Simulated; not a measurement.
# O6HfNa2H6, PBE: a self-consistent calculation at fixed positions

Program: an electronic-structure code (development build), plane waves with its own PAW datasets. The cell is strained, with displaced atoms. It was generated, and needn't be a real material.

## Input

Lengths are in Å, energies in eV and positions fractional. Keys for the starting density, mixing and convergence are left out.

```yaml
crystal:
  lattice:
    - [3.027464, 1.744757, 4.760634]
    - [-3.026969, 1.747495, 4.759319]
    - [0.002618, -3.491019, 4.759525]
  atoms:
    - { symbol: O, position: [0.571022, 0.855057, 0.3097] }
    - { symbol: O, position: [0.290576, 0.583722, 0.866421] }
    - { symbol: O, position: [0.887098, 0.280316, 0.592445] }
    - { symbol: O, position: [0.396894, 0.133659, 0.716678] }
    - { symbol: O, position: [0.701892, 0.433093, 0.141291] }
    - { symbol: O, position: [0.149787, 0.69863, 0.383767] }
    - { symbol: Hf, position: [0.506714, 0.511243, 0.502903] }
    - { symbol: Na, position: [0.828097, 0.83266, 0.817061] }
    - { symbol: Na, position: [0.176338, 0.165242, 0.159349] }
    - { symbol: H, position: [0.622412, 0.952633, 0.358949] }
    - { symbol: H, position: [0.361615, 0.635183, 0.937963] }
    - { symbol: H, position: [0.940585, 0.386982, 0.646201] }
    - { symbol: H, position: [0.338117, 0.065196, 0.668633] }
    - { symbol: H, position: [0.639225, 0.354612, 0.074207] }
    - { symbol: H, position: [0.050483, 0.647252, 0.344822] }
kpoints:
  mp_grid: { grid: [4, 4, 4], shift: [0.0, 0.0, 0.0] }
magnetization:
  spin_polarized: false
scf:
  occupations: { method: fermi_dirac, width: 0.0561 }
  lower_state_search: "off"
hamiltonian:
  pseudopotentials: { kind: paw }
  xc: pbe
basis:
  ecutwfc: 420
```

## Result

- Free energy: -22202.4887 eV per cell, -1480.1659 eV per atom (its zero depends on the PAW datasets)
- Energy extrapolated to zero smearing: -22202.4887 eV per cell
- Valence electrons: 86
- k-points at the start of the run: 36
- Spin: not polarised

Electrons near each atom are the smooth valence density's integral over a sphere (radii in Å: O 0.95, Hf 1.40, Na 1.40, H 0.66). The spheres may overlap, only waves up to 11 Å⁻¹ are summed, and the values aren't ionic charges.

| Atom | Electrons |
|---|---|
| O 1 | 5.95 |
| O 2 | 5.94 |
| O 3 | 5.78 |
| O 4 | 5.99 |
| O 5 | 5.87 |
| O 6 | 5.90 |
| Hf 7 | 24.42 |
| Na 8 | 8.30 |
| Na 9 | 8.35 |
| H 10 | 1.07 |
| H 11 | 1.17 |
| H 12 | 0.90 |
| H 13 | 1.47 |
| H 14 | 0.99 |
| H 15 | 1.18 |

Long-wave Fourier components of the smooth valence density, as its integral over the cell times exp(-iG·r), in electrons:

| h k l | d, Å | Re | Im |
|---|---|---|---|
| 0 1 0 | 4.922 | -19.9 | 2.12 |
| 1 0 0 | 4.920 | -19.9 | -1.27 |
| 0 0 1 | 4.917 | -19.3 | 0.42 |
| 1 1 1 | 4.760 | -33.3 | 1.63 |
| 1 0 1 | 4.227 | 15.3 | -1.22 |
| 0 1 1 | 4.223 | 16.9 | -0.75 |
| 1 1 0 | 4.223 | 15.0 | -4.13 |
| 1 -1 0 | 3.027 | 18.3 | 1.25 |
| 0 1 -1 | 3.026 | 15.4 | -2.80 |
| 1 0 -1 | 3.023 | 17.9 | -2.27 |
| 2 1 1 | 2.951 | 9.79 | -3.75 |
| 1 2 1 | 2.951 | 8.40 | -3.44 |
| 1 1 2 | 2.950 | 6.41 | -3.56 |
| 1 -1 1 | 2.579 | -5.42 | -0.55 |

This state isn't known to be the ground state.
